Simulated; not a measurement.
# Be5Au, a composed functional: a self-consistent calculation at fixed positions

Program: an electronic-structure code (development build), plane waves with its own PAW datasets. The cell is a known structure type with other elements put in, at an estimated volume, with no exact symmetry. It was generated, and needn't be a real material.

## Input

Lengths are in Å, energies in eV and positions fractional. Keys for the starting density, mixing and convergence are left out.

```yaml
crystal:
  lattice:
    - [0.00939186, 3.08755513, 3.05956668]
    - [2.95803589, 0.011702, 3.05725654]
    - [2.93809362, 3.06530272, 0.03164427]
  atoms:
    - { symbol: Be, position: [0.604409, 0.66716, 0.607297] }
    - { symbol: Be, position: [0.142468, 0.602846, 0.623068] }
    - { symbol: Be, position: [0.621375, 0.640618, 0.12126] }
    - { symbol: Be, position: [0.632329, 0.111761, 0.636284] }
    - { symbol: Au, position: [0.007331, 0.986453, 0.004403] }
    - { symbol: Be, position: [0.228363, 0.256418, 0.24463] }
kpoints:
  mp_grid: { grid: [5, 5, 5], shift: [0.0, 0.0, 0.5] }
magnetization:
  spin_polarized: false
scf:
  occupations: { method: fermi_dirac }
  lower_state_search: "off"
hamiltonian:
  pseudopotentials: { kind: paw }
  xc: { exchange: r2scan, correlation: pbe }
basis:
  ecutwfc: 500
```

## Result

- Free energy: -13628.5836 eV per cell, -2271.4306 eV per atom (its zero depends on the PAW datasets)
- Energy extrapolated to zero smearing: -13628.5706 eV per cell
- Valence electrons: 29
- k-points at the start of the run: 63
- Spin: not polarised

Electrons near each atom are the smooth valence density's integral over a sphere (radii in Å: Be 1.31, Au 1.40). The spheres may overlap, only waves up to 11 Å⁻¹ are summed, and the values aren't ionic charges.

| Atom | Electrons |
|---|---|
| Be 1 | 2.55 |
| Be 2 | 2.50 |
| Be 3 | 2.53 |
| Be 4 | 2.52 |
| Au 5 | 18.24 |
| Be 6 | 1.95 |

Long-wave Fourier components of the smooth valence density, as its integral over the cell times exp(-iG·r), in electrons:

| h k l | d, Å | Re | Im |
|---|---|---|---|
| 1 1 1 | 3.504 | 11.8 | -0.31 |
| 1 0 0 | 3.489 | 11.8 | -0.27 |
| 0 1 0 | 3.487 | 12.0 | 1.76 |
| 0 0 1 | 3.456 | 11.8 | 0.08 |
| 1 0 1 | 3.070 | 11.4 | -0.96 |
| 1 1 0 | 3.042 | 11.1 | 0.41 |
| 0 1 1 | 2.943 | 11.0 | 0.68 |
| 2 1 1 | 2.173 | 8.21 | -0.26 |
| 0 1 -1 | 2.149 | 7.98 | 0.83 |
| 1 -1 0 | 2.129 | 7.83 | -0.86 |
| 1 2 1 | 2.126 | 7.88 | 0.78 |
| 1 1 2 | 2.121 | 7.88 | -0.12 |
| 1 0 -1 | 2.105 | 7.78 | -0.10 |
| 2 0 1 | 1.848 | 5.95 | -0.85 |

This state isn't known to be the ground state.
